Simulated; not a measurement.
# Cr2S4Li2, r2SCAN: a self-consistent calculation at fixed positions

Program: an electronic-structure code (development build), plane waves with its own PAW datasets. The cell is strained, with displaced atoms. It was generated, and needn't be a real material.

## Input

Lengths are in Å, energies in eV and positions fractional. Keys for the starting density, mixing and convergence are left out.

```yaml
crystal:
  lattice:
    - [5.294224, 3.009921, -0.060235]
    - [-1.741591, 2.969824, -0.000515]
    - [-0.052013, -0.031065, 6.123378]
  atoms:
    - { symbol: Cr, position: [0.007959, 0.030849, 0.007645] }
    - { symbol: Cr, position: [0.459384, 0.590097, 0.006097] }
    - { symbol: S, position: [0.131176, 0.53771, 0.219025] }
    - { symbol: S, position: [0.653317, 0.935045, 0.230538] }
    - { symbol: S, position: [0.345823, 0.994788, 0.805454] }
    - { symbol: S, position: [0.865105, 0.484889, 0.753636] }
    - { symbol: Li, position: [0.002249, 0.923817, 0.507434] }
    - { symbol: Li, position: [0.51035, 0.520061, 0.50057] }
kpoints:
  mp_grid: { grid: [3, 5, 3], shift: [0.5, 0.0, 0.5] }
magnetization:
  spin_polarized: false
scf:
  occupations: { method: fermi_dirac, width: 0.0526 }
  lower_state_search: "off"
hamiltonian:
  pseudopotentials: { kind: paw }
  xc: r2scan
basis:
  ecutwfc: 500
```

## Result

- Free energy: -10803.8544 eV per cell, -1350.4818 eV per atom (its zero depends on the PAW datasets)
- Energy extrapolated to zero smearing: -10803.8101 eV per cell
- Valence electrons: 58
- k-points at the start of the run: 23
- Spin: not polarised

Electrons near each atom are the smooth valence density's integral over a sphere (radii in Å: Cr 1.40, S 1.32, Li 1.40). The spheres may overlap, only waves up to 11 Å⁻¹ are summed, and the values aren't ionic charges.

| Atom | Electrons |
|---|---|
| Cr 1 | 13.52 |
| Cr 2 | 13.89 |
| S 3 | 5.55 |
| S 4 | 5.47 |
| S 5 | 5.70 |
| S 6 | 5.38 |
| Li 7 | 2.89 |
| Li 8 | 2.68 |

Long-wave Fourier components of the smooth valence density, as the integral over the cell of the density times exp(-iG·r), in electrons:

| h k l | d, Å | Re | Im |
|---|---|---|---|
| 0 0 1 | 6.122 | 23.2 | -1.11 |
| 1 0 0 | 6.089 | 1.45 | -3.50 |
| 1 0 -1 | 4.361 | -0.47 | -5.00 |
| 1 0 1 | 4.275 | 0.13 | -4.64 |
| 0 1 0 | 3.442 | 1.03 | 6.61 |
| 0 0 2 | 3.061 | 12.4 | -1.65 |
| 2 0 0 | 3.044 | 18.9 | 3.34 |
| 1 -1 0 | 3.014 | 12.8 | 7.65 |
| 0 1 -1 | 3.001 | 0.28 | 2.56 |
| 0 1 1 | 3.000 | 4.09 | 2.29 |
| 1 1 0 | 2.980 | 14.8 | -5.37 |
| 1 0 -2 | 2.757 | -1.17 | -1.70 |
| 2 0 -1 | 2.748 | 20.9 | 4.54 |
| 1 -1 -1 | 2.714 | 3.57 | 9.52 |

This state isn't known to be the ground state. Spin polarisation was switched off, and a magnetic state may lie much lower.
